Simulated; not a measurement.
# O4Ir2, r2SCAN: a self-consistent calculation at fixed positions

Program: an electronic-structure code (development build), plane waves with its own PAW datasets. The cell is a known structure type with other elements put in, then strained and with its atoms displaced. It was generated, and needn't be a real material.

## Input

Lengths are in Å, energies in eV and positions fractional. Keys for the starting density, mixing and convergence are left out.

```yaml
crystal:
  lattice:
    - [4.454219, 0.000878, -0.027157]
    - [0.000878, 4.493777, 0.010412]
    - [-0.019207, 0.007363, 3.159304]
  atoms:
    - { symbol: O, position: [0.319995, 0.325637, 0.011733] }
    - { symbol: O, position: [0.174102, 0.829187, 0.49203] }
    - { symbol: O, position: [0.687826, 0.688208, 0.977456] }
    - { symbol: O, position: [0.792855, 0.194559, 0.506942] }
    - { symbol: Ir, position: [0.00572, 0.006751, 0.01038] }
    - { symbol: Ir, position: [0.504164, 0.496205, 0.520945] }
kpoints:
  mp_grid: { grid: [4, 4, 6], shift: [0.0, 0.5, 0.5] }
magnetization:
  spin_polarized: false
scf:
  occupations: { method: fermi_dirac }
  lower_state_search: "off"
hamiltonian:
  pseudopotentials: { kind: paw }
  xc: r2scan
basis:
  ecutwfc: 500
```

## Result

- Free energy: -26166.3494 eV per cell, -4361.0582 eV per atom (its zero depends on the PAW datasets)
- Energy extrapolated to zero smearing: -26166.3022 eV per cell
- Valence electrons: 58
- k-points at the start of the run: 48
- Spin: not polarised

Electrons near each atom are the smooth valence density's integral over a sphere (radii in Å: O 0.95, Ir 1.40). The spheres may overlap, only waves up to 11 Å⁻¹ are summed, and the values aren't ionic charges.

| Atom | Electrons |
|---|---|
| O 1 | 5.84 |
| O 2 | 5.84 |
| O 3 | 5.82 |
| O 4 | 5.83 |
| Ir 5 | 16.61 |
| Ir 6 | 16.83 |

Long-wave Fourier components of the smooth valence density, as the integral over the cell of the density times exp(-iG·r), in electrons:

| h k l | d, Å | Re | Im |
|---|---|---|---|
| 0 1 0 | 4.494 | -0.09 | -0.98 |
| 1 0 0 | 4.454 | -0.42 | 0.38 |
| 1 1 0 | 3.164 | 23.5 | -0.16 |
| 1 -1 0 | 3.163 | 23.2 | -1.41 |
| 0 0 1 | 3.159 | 0.04 | 0.95 |
| 1 0 -1 | 2.592 | 11.8 | 1.01 |
| 0 1 1 | 2.590 | 9.74 | -1.55 |
| 0 1 -1 | 2.579 | 10.5 | 1.94 |
| 1 0 1 | 2.562 | 9.33 | -2.51 |
| 1 -1 -1 | 2.248 | 11.8 | 0.71 |
| 0 2 0 | 2.247 | 4.87 | 0.82 |
| 1 1 -1 | 2.242 | -11.8 | -0.64 |
| 1 1 1 | 2.230 | -10.8 | -0.18 |
| 2 0 0 | 2.227 | 4.16 | -1.67 |

This state isn't known to be the ground state.
